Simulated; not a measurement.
# O4Tl2, a composed functional: a self-consistent calculation at fixed positions

Program: an electronic-structure code (development build), plane waves with its own PAW datasets. The cell is a known structure type with other elements put in, at an estimated volume. It was generated, and needn't be a real material.

## Input

Lengths are in Å, energies in eV and positions fractional. Keys for the starting density, mixing and convergence are left out.

```yaml
crystal:
  lattice:
    - [2.135446, 3.6987, 0.0]
    - [-2.135446, 3.6987, 0.0]
    - [0.0, 0.0, 5.35936]
  atoms:
    - { symbol: O, position: [0.0, 0.0, 0.0] }
    - { symbol: O, position: [0.0, 0.0, 0.5] }
    - { symbol: O, position: [0.3333, 0.3334, 0.75] }
    - { symbol: O, position: [0.6666, 0.6667, 0.25] }
    - { symbol: Tl, position: [0.3333, 0.3334, 0.25] }
    - { symbol: Tl, position: [0.6666, 0.6667, 0.75] }
kpoints:
  mp_grid: { grid: [3, 3, 2], shift: [0, 0, 0] }
magnetization:
  spin_polarized: false
scf:
  occupations: { method: fermi_dirac, width: 0.0101 }
hamiltonian:
  pseudopotentials: { kind: paw }
  xc:
    exchange: hjs_pbesol
    correlation: pbesol
    exx: { coeff: 0.187, omega: 0.27 }
basis:
  ecutwfc: 420
```

## Result

The hybrid ran on the mesh above. Its free energy and density were then corrected to a 5×5×4 mesh, by adding the change that a PBEsol run showed between the two meshes.

- Free energy: -24887.7922 eV per cell, -4147.9654 eV per atom (its zero depends on the PAW datasets)
- Valence electrons: 50
- k-points at the start of the run: 8
- Spin: not polarised

Electrons near each atom are the smooth valence density's integral over a sphere (radii in Å: O 0.95, Tl 1.40). The spheres may overlap, only waves up to 11 Å⁻¹ are summed, and the values aren't ionic charges.

| Atom | Electrons |
|---|---|
| O 1 | 5.28 |
| O 2 | 5.28 |
| O 3 | 5.39 |
| O 4 | 5.39 |
| Tl 5 | 10.88 |
| Tl 6 | 10.88 |

Long-wave Fourier components of the smooth valence density, as its integral over the cell times exp(-iG·r), in electrons:

| h k l | d, Å | Re | Im |
|---|---|---|---|
| 0 1 0 | 3.699 | -3.33 | 0.00 |
| 1 0 0 | 3.699 | -3.33 | 0.00 |
| 1 1 0 | 3.699 | -3.33 | 0.00 |
| 0 1 1 | 3.044 | -4.31 | 0.00 |
| 0 1 -1 | 3.044 | 4.31 | 0.00 |
| 1 0 1 | 3.044 | -4.31 | 0.00 |
| 1 0 -1 | 3.044 | 4.31 | 0.00 |
| 1 1 1 | 3.044 | 4.31 | 0.00 |
| 1 1 -1 | 3.044 | -4.31 | 0.00 |
| 0 0 2 | 2.680 | -12.1 | 0.00 |
| 0 1 2 | 2.170 | 14.2 | 0.00 |
| 0 1 -2 | 2.170 | 14.2 | 0.00 |
| 1 0 2 | 2.170 | 14.2 | 0.00 |
| 1 0 -2 | 2.170 | 14.2 | 0.00 |

This state isn't known to be the ground state.
